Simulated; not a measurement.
# Ta2Rh6, a composed functional: a self-consistent calculation at fixed positions

Program: an electronic-structure code (development build), plane waves with its own PAW datasets. The cell is a known structure type with other elements put in, then strained and with its atoms displaced. It was generated, and needn't be a real material.

## Input

Lengths are in Å, energies in eV and positions fractional. Keys for the starting density, mixing and convergence are left out.

```yaml
crystal:
  lattice:
    - [5.347434, -0.10304, -0.021667]
    - [-2.762952, 4.867796, -0.064634]
    - [-0.017284, -0.069516, 4.403718]
  atoms:
    - { symbol: Ta, position: [0.347907, 0.661121, 0.250925] }
    - { symbol: Ta, position: [0.686925, 0.363338, 0.739414] }
    - { symbol: Rh, position: [0.818805, 0.661908, 0.270863] }
    - { symbol: Rh, position: [0.162073, 0.841954, 0.721363] }
    - { symbol: Rh, position: [0.358207, 0.183615, 0.233821] }
    - { symbol: Rh, position: [0.165908, 0.327123, 0.749027] }
    - { symbol: Rh, position: [0.842435, 0.157512, 0.23611] }
    - { symbol: Rh, position: [0.671924, 0.823951, 0.75575] }
kpoints:
  mp_grid: { grid: [3, 2, 3], shift: [0, 0, 0] }
magnetization:
  spin_polarized: false
scf:
  occupations: { method: fermi_dirac }
hamiltonian:
  pseudopotentials: { kind: paw }
  xc: { exchange: pbe, correlation: pbe, exx: { coeff: 0.389 } }
basis:
  ecutwfc: 420
```

## Result

The hybrid ran on the mesh above. Its free energy and density were then corrected to a 4×4×4 mesh, by adding the change that a PBE run showed between the two meshes.

- Free energy: -58293.7622 eV per cell, -7286.7203 eV per atom (its zero depends on the PAW datasets)
- Valence electrons: 128
- k-points at the start of the run: 10
- Spin: not polarised

Electrons near each atom are the smooth valence density's integral over a sphere (radii in Å: Ta 1.40, Rh 1.40). The spheres may overlap, only waves up to 11 Å⁻¹ are summed, and the values aren't ionic charges.

| Atom | Electrons |
|---|---|
| Ta 1 | 11.25 |
| Ta 2 | 11.30 |
| Rh 3 | 16.81 |
| Rh 4 | 16.63 |
| Rh 5 | 16.65 |
| Rh 6 | 16.65 |
| Rh 7 | 16.61 |
| Rh 8 | 16.72 |

Long-wave Fourier components of the smooth valence density, as its integral over the cell times exp(-iG·r), in electrons:

| h k l | d, Å | Re | Im |
|---|---|---|---|
| 0 1 0 | 4.812 | 2.04 | 0.13 |
| 1 -1 0 | 4.750 | 10.1 | -0.39 |
| 1 0 0 | 4.599 | 3.33 | 2.85 |
| 0 0 1 | 4.402 | -1.91 | -0.01 |
| 0 1 -1 | 3.300 | 9.82 | -4.33 |
| 1 -1 1 | 3.241 | -4.53 | 4.14 |
| 1 0 -1 | 3.217 | -9.97 | -3.46 |
| 1 -1 -1 | 3.216 | 5.77 | 3.12 |
| 0 1 1 | 3.198 | -7.30 | -3.96 |
| 1 0 1 | 3.144 | 6.18 | 4.05 |
| 1 -2 0 | 2.798 | -8.44 | 0.35 |
| 1 1 0 | 2.705 | -8.11 | -1.67 |
| 2 -1 0 | 2.672 | -7.96 | 3.35 |
| 0 2 0 | 2.406 | -29.1 | 0.31 |

This state isn't known to be the ground state.
